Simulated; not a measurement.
# Zr2Be2Sb2, a composed functional: a self-consistent calculation at fixed positions

Program: an electronic-structure code (development build), plane waves with its own PAW datasets. The cell is a known structure type with other elements put in, at an estimated volume. It was generated, and needn't be a real material.

## Input

Lengths are in Å, energies in eV and positions fractional. Keys for the starting density, mixing and convergence are left out.

```yaml
crystal:
  lattice:
    - [3.540588, 0.0, 0.0]
    - [0.0, 3.540588, 0.0]
    - [0.0, 0.0, 7.855149]
  atoms:
    - { symbol: Zr, position: [0.25, 0.25, 0.24875] }
    - { symbol: Zr, position: [0.75, 0.75, 0.75125] }
    - { symbol: Be, position: [0.75, 0.25, 0.0] }
    - { symbol: Be, position: [0.25, 0.75, 0.0] }
    - { symbol: Sb, position: [0.25, 0.25, 0.61556] }
    - { symbol: Sb, position: [0.75, 0.75, 0.38444] }
kpoints:
  mp_grid: { grid: [3, 3, 2], shift: [0, 0, 0] }
magnetization:
  spin_polarized: false
scf:
  occupations: { method: fermi_dirac }
hamiltonian:
  pseudopotentials: { kind: paw }
  xc: { preset: r2scan0, exx: 0.274 }
basis:
  ecutwfc: 500
```

## Result

The hybrid ran on the mesh above. Its free energy and density were then corrected to a 5×5×3 mesh, by adding the change that an r2SCAN run showed between the two meshes.

- Free energy: -21571.0668 eV per cell, -3595.1778 eV per atom (its zero depends on the PAW datasets)
- Valence electrons: 58
- k-points at the start of the run: 6
- Spin: not polarised

Electrons near each atom are the smooth valence density's integral over a sphere (radii in Å: Zr 1.40, Be 1.31, Sb 1.40). The spheres may overlap, only waves up to 11 Å⁻¹ are summed, and the values aren't ionic charges.

| Atom | Electrons |
|---|---|
| Zr 1 | 10.39 |
| Zr 2 | 10.39 |
| Be 3 | 1.83 |
| Be 4 | 1.83 |
| Sb 5 | 13.58 |
| Sb 6 | 13.58 |

Long-wave Fourier components of the smooth valence density, as its integral over the cell times exp(-iG·r), in electrons:

| h k l | d, Å | Re | Im |
|---|---|---|---|
| 0 0 1 | 7.855 | -16.9 | 0.00 |
| 0 0 2 | 3.928 | -11.1 | 0.00 |
| 0 1 1 | 3.228 | -0.26 | 0.00 |
| 0 1 -1 | 3.228 | 0.26 | 0.00 |
| 1 0 1 | 3.228 | -0.26 | 0.00 |
| 1 0 -1 | 3.228 | 0.26 | 0.00 |
| 0 1 2 | 2.630 | -15.7 | 0.00 |
| 0 1 -2 | 2.630 | 15.7 | 0.00 |
| 1 0 2 | 2.630 | -15.7 | 0.00 |
| 1 0 -2 | 2.630 | 15.7 | 0.00 |
| 0 0 3 | 2.618 | 9.61 | 0.00 |
| 1 1 0 | 2.504 | -23.7 | 0.00 |
| 1 -1 0 | 2.504 | 23.7 | 0.00 |
| 1 1 1 | 2.385 | 11.0 | 0.00 |

This state isn't known to be the ground state.
